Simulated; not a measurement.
# NTm, PBE: a self-consistent calculation at fixed positions

Program: an electronic-structure code (development build), plane waves with its own PAW datasets. The cell is a crystal's, with a point defect. It was generated, and needn't be a real material.

## Input

Lengths are in Å, energies in eV and positions fractional. Keys for the starting density, mixing and convergence are left out.

```yaml
crystal:
  lattice:
    - [-0.020981, 2.353869, 2.355426]
    - [2.34112, -0.010781, 2.345226]
    - [2.363228, 2.365777, -0.03289]
  atoms:
    - { symbol: "N", position: [0.972084, 0.98854, 0.015865] }
    - { symbol: Tm, position: [0.54679, 0.468812, 0.493398] }
kpoints:
  mp_grid: { grid: [7, 7, 6], shift: [0.0, 0.0, 0.5] }
magnetization:
  spin_polarized: false
scf:
  occupations: { method: fermi_dirac }
  lower_state_search: "off"
hamiltonian:
  pseudopotentials: { kind: paw }
  xc: pbe
basis:
  ecutwfc: 420
```

## Result

- Free energy: -13297.7736 eV per cell, -6648.8868 eV per atom (its zero depends on the PAW datasets)
- Energy extrapolated to zero smearing: -13297.6220 eV per cell
- Valence electrons: 28
- k-points at the start of the run: 147
- Spin: not polarised

Electrons near each atom are the smooth valence density's integral over a sphere (radii in Å: N 1.02, Tm 1.40). The spheres may overlap, only waves up to 11 Å⁻¹ are summed, and the values aren't ionic charges.

| Atom | Electrons |
|---|---|
| N 1 | 4.88 |
| Tm 2 | 21.21 |

Long-wave Fourier components of the smooth valence density, as its integral over the cell times exp(-iG·r), in electrons:

| h k l | d, Å | Re | Im |
|---|---|---|---|
| 0 0 1 | 2.756 | -11.7 | -0.94 |
| 1 0 0 | 2.738 | -11.1 | 4.88 |
| 0 1 0 | 2.722 | -11.3 | -2.66 |
| 1 1 1 | 2.706 | -11.6 | 1.31 |
| 1 1 0 | 2.366 | 16.0 | -0.62 |
| 1 0 1 | 2.365 | 15.7 | -3.11 |
| 0 1 1 | 2.362 | 15.7 | 3.05 |
| 1 0 -1 | 1.687 | 10.3 | -2.73 |
| 0 1 -1 | 1.681 | 10.7 | 1.69 |
| 1 1 2 | 1.672 | 10.7 | -0.07 |
| 1 -1 0 | 1.671 | 9.63 | -4.25 |
| 2 1 1 | 1.665 | 10.0 | -2.75 |
| 1 2 1 | 1.657 | 10.5 | 1.58 |
| 1 1 -1 | 1.438 | -6.68 | 1.36 |

This state isn't known to be the ground state.
